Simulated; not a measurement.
# C2Sm2, PBE +U: a self-consistent calculation at fixed positions

Program: an electronic-structure code (development build), plane waves with its own PAW datasets. The cell is a known structure type with other elements put in, at an estimated volume. It was generated, and needn't be a real material.

## Input

Lengths are in Å, energies in eV and positions fractional. Keys for the starting density, mixing and convergence are left out.

```yaml
crystal:
  lattice:
    - [-2.28763253, 3.02629079, 3.40413862]
    - [4.57526606, 0.0, 0.0]
    - [2.28763253, 3.02629079, -3.40413862]
  atoms:
    - { symbol: C, position: [0.1269, 0.0, 0.1269], spin: 0.0 }
    - { symbol: C, position: [0.8731, 0.0, 0.8731], spin: 0.0 }
    - { symbol: Sm, position: [0.736, 0.236, 0.264], spin: 5.0 }
    - { symbol: Sm, position: [0.264, 0.764, 0.736], spin: 5.0 }
kpoints:
  mp_grid: { grid: [4, 5, 4], shift: [0.0, 0.5, 0.0] }
magnetization:
  spin_polarized: true
scf:
  occupations: { method: fermi_dirac, width: 0.0837 }
hamiltonian:
  pseudopotentials: { kind: paw }
  xc: pbe
  hubbard:
    projectors: all-electron-ortho-atomic
    sites: [{ species: Sm, l: f, u_eff: 3.16 }]
basis:
  ecutwfc: 420
```

## Result

- Free energy: -16989.1012 eV per cell, -4247.2753 eV per atom (its zero depends on the PAW datasets)
- Energy extrapolated to zero smearing: -16989.0685 eV per cell
- Valence electrons: 40
- k-points at the start of the run: 42 (the crystal's symmetry wasn't imposed)
- Spin: collinear
- Total spin moment of the cell: about 12.5 μB

Electrons near each atom are the smooth valence density's integral over a sphere (radii in Å: C 1.06, Sm 1.40). The spheres may overlap, only waves up to 11 Å⁻¹ are summed, and the values aren't ionic charges. The spin moments are the program's own, from other spheres that don't overlap.

| Atom | Electrons | Spin moment, μB |
|---|---|---|
| C 1 | 3.66 | 0.00 |
| C 2 | 3.66 | 0.00 |
| Sm 3 | 13.79 | 5.78 |
| Sm 4 | 13.79 | 5.78 |

Long-wave Fourier components of the smooth valence density, as its integral over the cell times exp(-iG·r), in electrons:

| h k l | d, Å | Re | Im |
|---|---|---|---|
| 0 0 1 | 4.524 | 2.38 | 0.00 |
| 1 0 0 | 4.524 | 2.38 | 0.00 |
| 0 1 0 | 3.797 | 7.71 | 0.00 |
| 1 -1 -1 | 3.797 | 7.71 | 0.00 |
| 0 1 1 | 3.650 | -16.8 | 0.00 |
| 1 -1 0 | 3.650 | -16.8 | 0.00 |
| 1 0 -1 | 3.404 | -14.0 | 0.00 |
| 1 0 1 | 3.026 | 17.3 | 0.00 |
| 0 1 -1 | 2.489 | 16.8 | 0.00 |
| 1 1 0 | 2.489 | 16.8 | 0.00 |
| 1 -1 -2 | 2.489 | 16.8 | 0.00 |
| 2 -1 -1 | 2.489 | 16.8 | 0.00 |
| 1 -1 1 | 2.367 | 1.00 | 0.00 |
| 1 1 1 | 2.367 | 1.00 | 0.00 |

This state isn't known to be the ground state. An open f shell has many self-consistent states, and a run often ends in a higher one.
